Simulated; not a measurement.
# SmO6MoBa2, PBE: a self-consistent calculation at fixed positions

Program: an electronic-structure code (development build), plane waves with its own PAW datasets. The cell is strained, with displaced atoms. It was generated, and needn't be a real material.

## Input

Lengths are in Å, energies in eV and positions fractional. Keys for the starting density, mixing and convergence are left out.

```yaml
crystal:
  lattice:
    - [-0.015942, 5.942124, 0.007587]
    - [5.887382, -0.015942, 0.012367]
    - [2.926944, 2.957708, -4.206986]
  atoms:
    - { symbol: Sm, position: [0.501159, 0.483307, 0.012503] }
    - { symbol: O, position: [0.228436, 0.230048, 0.540975] }
    - { symbol: O, position: [0.774336, 0.773694, 0.4586] }
    - { symbol: Mo, position: [0.999575, 0.01217, 0.995636] }
    - { symbol: Ba, position: [0.739999, 0.247802, 0.517491] }
    - { symbol: Ba, position: [0.243612, 0.746717, 0.508948] }
    - { symbol: O, position: [0.227554, 0.232283, 0.003584] }
    - { symbol: O, position: [0.232914, 0.777261, 0.988731] }
    - { symbol: O, position: [0.757629, 0.76502, 0.998948] }
    - { symbol: O, position: [0.765617, 0.252646, 0.988431] }
kpoints:
  mp_grid: { grid: [4, 4, 4], shift: [0.5, 0.0, 0.0] }
magnetization:
  spin_polarized: false
scf:
  occupations: { method: fermi_dirac }
  lower_state_search: "off"
hamiltonian:
  pseudopotentials: { kind: paw }
  xc: pbe
basis:
  ecutwfc: 420
```

## Result

- Free energy: -28511.9719 eV per cell, -2851.1972 eV per atom (its zero depends on the PAW datasets)
- Energy extrapolated to zero smearing: -28511.5931 eV per cell
- Valence electrons: 86
- k-points at the start of the run: 32
- Spin: not polarised

Electrons near each atom are the smooth valence density's integral over a sphere (radii in Å: Sm 1.40, O 0.95, Mo 1.40, Ba 1.40). The spheres may overlap, only waves up to 11 Å⁻¹ are summed, and the values aren't ionic charges.

| Atom | Electrons |
|---|---|
| Sm 1 | 14.12 |
| O 2 | 5.74 |
| O 3 | 5.69 |
| Mo 4 | 13.56 |
| Ba 5 | 7.37 |
| Ba 6 | 7.37 |
| O 7 | 5.74 |
| O 8 | 5.68 |
| O 9 | 5.70 |
| O 10 | 5.75 |

Long-wave Fourier components of the smooth valence density, as its integral over the cell times exp(-iG·r), in electrons:

| h k l | d, Å | Re | Im |
|---|---|---|---|
| 1 0 0 | 4.863 | 2.05 | 0.17 |
| 1 0 1 | 4.852 | 1.54 | 1.46 |
| 0 1 0 | 4.837 | 1.91 | -2.09 |
| 0 1 1 | 4.818 | 1.98 | -0.86 |
| 0 0 1 | 4.217 | 21.0 | 0.97 |
| 1 -1 0 | 4.194 | 20.8 | -1.46 |
| 1 1 1 | 4.171 | 20.8 | -0.96 |
| 1 -1 1 | 2.975 | 14.2 | -2.46 |
| 1 1 0 | 2.973 | 14.2 | -0.36 |
| 1 -1 -1 | 2.972 | 14.2 | 1.05 |
| 2 0 1 | 2.971 | 14.1 | -2.05 |
| 1 1 2 | 2.958 | 14.0 | -1.00 |
| 0 2 1 | 2.944 | 13.8 | 0.63 |
| 1 0 -1 | 2.544 | -2.25 | -0.63 |

This state isn't known to be the ground state.
